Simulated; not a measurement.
# Fe4C4O12, PBE +U: a self-consistent calculation at fixed positions

Program: an electronic-structure code (development build), plane waves with its own PAW datasets. The cell matches entry 9016562 of the Crystallography Open Database, at 1.024 times its volume per atom.

## Input

Lengths are in Å, energies in eV and positions fractional. Keys for the starting density, mixing and convergence are left out.

```yaml
crystal:
  lattice:
    - [2.20136972, 1.27095839, 4.28380097]
    - [-4.40273944, 2.54191678, 8.56760193]
    - [0.0, -2.54192686, 4.28380097]
  atoms:
    - { symbol: Fe, position: [0.0, 0.0, 0.0] }
    - { symbol: Fe, position: [0.0, 0.5, 0.0] }
    - { symbol: Fe, position: [0.5, 0.25, 0.5] }
    - { symbol: Fe, position: [0.5, 0.75, 0.5] }
    - { symbol: C, position: [0.25, 0.125, 0.25] }
    - { symbol: C, position: [0.25, 0.625, 0.25] }
    - { symbol: C, position: [0.75, 0.375, 0.75] }
    - { symbol: C, position: [0.75, 0.875, 0.75] }
    - { symbol: O, position: [0.5375, 0.48125, 0.25] }
    - { symbol: O, position: [0.5375, 0.98125, 0.25] }
    - { symbol: O, position: [0.25, 0.26875, 0.9625] }
    - { symbol: O, position: [0.25, 0.76875, 0.9625] }
    - { symbol: O, position: [0.9625, 0.125, 0.5375] }
    - { symbol: O, position: [0.9625, 0.625, 0.5375] }
    - { symbol: O, position: [0.4625, 0.01875, 0.75] }
    - { symbol: O, position: [0.4625, 0.51875, 0.75] }
    - { symbol: O, position: [0.75, 0.23125, 0.0375] }
    - { symbol: O, position: [0.75, 0.73125, 0.0375] }
    - { symbol: O, position: [0.0375, 0.375, 0.4625] }
    - { symbol: O, position: [0.0375, 0.875, 0.4625] }
kpoints:
  mp_grid: { grid: [5, 3, 5], shift: [0.5, 0.0, 0.5] }
magnetization:
  spin_polarized: true
scf:
  occupations: { method: fermi_dirac }
hamiltonian:
  pseudopotentials: { kind: paw }
  xc: pbe
  hubbard: { projectors: atomic, sites: [{ species: Fe, l: d, u_eff: 4.74 }] }
basis:
  ecutwfc: 420
```

## Result

- Free energy: -25713.5091 eV per cell, -1285.6755 eV per atom (its zero depends on the PAW datasets)
- Energy extrapolated to zero smearing: -25713.5091 eV per cell
- Valence electrons: 152
- k-points at the start of the run: 24
- Spin: collinear, with every site's spin moment under 0.01 μB

Electrons near each atom are the smooth valence density's integral over a sphere (radii in Å: Fe 1.40, C 1.06, O 0.95). The spheres may overlap, only waves up to 11 Å⁻¹ are summed, and the values aren't ionic charges.

| Atom | Electrons |
|---|---|
| Fe 1 | 17.14 |
| Fe 2 | 17.14 |
| Fe 3 | 17.14 |
| Fe 4 | 17.14 |
| C 5 | 6.25 |
| C 6 | 6.25 |
| C 7 | 6.25 |
| C 8 | 6.25 |
| O 9 | 6.11 |
| O 10 | 6.11 |
| O 11 | 6.11 |
| O 12 | 6.11 |
| O 13 | 6.11 |
| O 14 | 6.11 |
| O 15 | 6.11 |
| O 16 | 6.11 |
| O 17 | 6.11 |
| O 18 | 6.11 |
| O 19 | 6.11 |
| O 20 | 6.11 |

Long-wave Fourier components of the smooth valence density, as its integral over the cell times exp(-iG·r), in electrons:

| h k l | d, Å | Re | Im |
|---|---|---|---|
| 1 0 1 | 3.279 | 29.1 | 0.00 |
| 0 2 1 | 3.279 | 29.1 | 0.00 |
| 1 2 0 | 3.279 | 29.1 | 0.00 |
| 2 2 1 | 2.457 | 54.7 | 0.00 |
| 1 2 2 | 2.457 | 54.7 | 0.00 |
| 1 4 1 | 2.457 | 54.7 | 0.00 |
| 1 0 -1 | 2.201 | 23.6 | 0.00 |
| 0 2 -1 | 2.201 | 23.6 | 0.00 |
| 1 -2 0 | 2.201 | 23.6 | 0.00 |
| 2 4 2 | 2.142 | -8.87 | 0.00 |
| 1 0 2 | 1.958 | 28.4 | 0.00 |
| 2 0 1 | 1.958 | -28.4 | 0.00 |
| 0 2 2 | 1.958 | -28.4 | 0.00 |
| 2 2 0 | 1.958 | 28.4 | 0.00 |

This state isn't known to be the ground state.
